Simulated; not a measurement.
# La2B3, r2SCAN: a self-consistent calculation at fixed positions

Program: an electronic-structure code (development build), plane waves with its own PAW datasets. The cell is a crystal's, with a point defect. It was generated, and needn't be a real material.

## Input

Lengths are in Å, energies in eV and positions fractional. Keys for the starting density, mixing and convergence are left out.

```yaml
crystal:
  lattice:
    - [-2.788612, -0.058398, 2.639302]
    - [2.777887, 0.032957, 2.628578]
    - [0.091355, 5.464499, -0.025442]
  atoms:
    - { symbol: La, position: [0.997036, 0.002634, 0.995885] }
    - { symbol: La, position: [0.487735, 0.490789, 0.494872] }
    - { symbol: B, position: [0.991886, 0.510771, 0.256347] }
    - { symbol: B, position: [0.014301, 0.488148, 0.737737] }
    - { symbol: B, position: [0.514168, 0.008145, 0.235137] }
kpoints:
  mp_grid: { grid: [5, 5, 4], shift: [0.0, 0.5, 0.5] }
magnetization:
  spin_polarized: false
scf:
  occupations: { method: gaussian, width: 0.0812 }
  lower_state_search: "off"
hamiltonian:
  pseudopotentials: { kind: paw }
  xc: r2scan
basis:
  ecutwfc: 500
```

## Result

- Free energy: -12990.1479 eV per cell, -2598.0296 eV per atom (its zero depends on the PAW datasets)
- Energy extrapolated to zero smearing: -12990.1419 eV per cell
- Valence electrons: 31
- k-points at the start of the run: 50
- Spin: not polarised

Electrons near each atom are the smooth valence density's integral over a sphere (radii in Å: La 1.40, B 1.15). The spheres may overlap, only waves up to 11 Å⁻¹ are summed, and the values aren't ionic charges.

| Atom | Electrons |
|---|---|
| La 1 | 8.85 |
| La 2 | 8.88 |
| B 3 | 2.80 |
| B 4 | 2.86 |
| B 5 | 2.87 |

Long-wave Fourier components of the smooth valence density, as its integral over the cell times exp(-iG·r), in electrons:

| h k l | d, Å | Re | Im |
|---|---|---|---|
| 0 0 1 | 5.462 | -0.05 | -2.55 |
| 1 0 0 | 3.833 | 2.00 | -0.27 |
| 0 1 0 | 3.818 | -1.92 | -0.55 |
| 1 0 -1 | 3.182 | 8.22 | -1.48 |
| 0 1 1 | 3.153 | 9.24 | -1.20 |
| 0 1 -1 | 3.106 | 8.75 | 1.53 |
| 1 0 1 | 3.094 | 8.50 | 2.26 |
| 1 -1 0 | 2.782 | 3.41 | 0.30 |
| 0 0 2 | 2.731 | 3.32 | 0.08 |
| 1 1 0 | 2.634 | 3.04 | 0.62 |
| 1 -1 -1 | 2.513 | 0.25 | -0.92 |
| 1 -1 1 | 2.446 | -0.23 | 0.96 |
| 1 1 -1 | 2.381 | -0.12 | -1.17 |
| 1 1 1 | 2.364 | 0.15 | 0.58 |

This state isn't known to be the ground state.
